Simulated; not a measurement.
# Pd3Sb, r2SCAN: a self-consistent calculation at fixed positions

Program: an electronic-structure code (development build), plane waves with its own PAW datasets. The cell is a known structure type with other elements put in, at an estimated volume. It was generated, and needn't be a real material.

## Input

Lengths are in Å, energies in eV and positions fractional. Keys for the starting density, mixing and convergence are left out.

```yaml
crystal:
  lattice:
    - [4.11259702, 0.0, 0.0]
    - [0.0, 4.11259702, 0.0]
    - [0.0, 0.0, 4.11259702]
  atoms:
    - { symbol: Pd, position: [0.0, 0.5, 0.5] }
    - { symbol: Pd, position: [0.5, 0.0, 0.5] }
    - { symbol: Pd, position: [0.5, 0.5, 0.0] }
    - { symbol: Sb, position: [0.0, 0.0, 0.0] }
kpoints:
  mp_grid: { grid: [5, 5, 5], shift: [0.0, 0.0, 0.0] }
magnetization:
  spin_polarized: false
scf:
  occupations: { method: fermi_dirac, width: 0.0583 }
  lower_state_search: "off"
hamiltonian:
  pseudopotentials: { kind: paw }
  xc: r2scan
basis:
  ecutwfc: 500
```

## Result

- Free energy: -27457.6932 eV per cell, -6864.4233 eV per atom (its zero depends on the PAW datasets)
- Energy extrapolated to zero smearing: -27457.6805 eV per cell
- Valence electrons: 69
- k-points at the start of the run: 10
- Spin: not polarised

Electrons near each atom are the smooth valence density's integral over a sphere (radii in Å: Pd 1.40, Sb 1.40). The spheres may overlap, only waves up to 11 Å⁻¹ are summed, and the values aren't ionic charges.

| Atom | Electrons |
|---|---|
| Pd 1 | 17.28 |
| Pd 2 | 17.28 |
| Pd 3 | 17.28 |
| Sb 4 | 13.04 |

Long-wave Fourier components of the smooth valence density, as its integral over the cell times exp(-iG·r), in electrons:

| h k l | d, Å | Re | Im |
|---|---|---|---|
| 0 0 1 | 4.113 | -3.27 | 0.00 |
| 0 1 0 | 4.113 | -3.27 | 0.00 |
| 1 0 0 | 4.113 | -3.27 | 0.00 |
| 0 1 1 | 2.908 | -2.79 | 0.00 |
| 0 1 -1 | 2.908 | -2.79 | 0.00 |
| 1 0 1 | 2.908 | -2.79 | 0.00 |
| 1 0 -1 | 2.908 | -2.79 | 0.00 |
| 1 1 0 | 2.908 | -2.79 | 0.00 |
| 1 -1 0 | 2.908 | -2.79 | 0.00 |
| 1 1 1 | 2.374 | 35.0 | 0.00 |
| 1 1 -1 | 2.374 | 35.0 | 0.00 |
| 1 -1 1 | 2.374 | 35.0 | 0.00 |
| 1 -1 -1 | 2.374 | 35.0 | 0.00 |
| 0 0 2 | 2.056 | 29.2 | 0.00 |

This state isn't known to be the ground state.
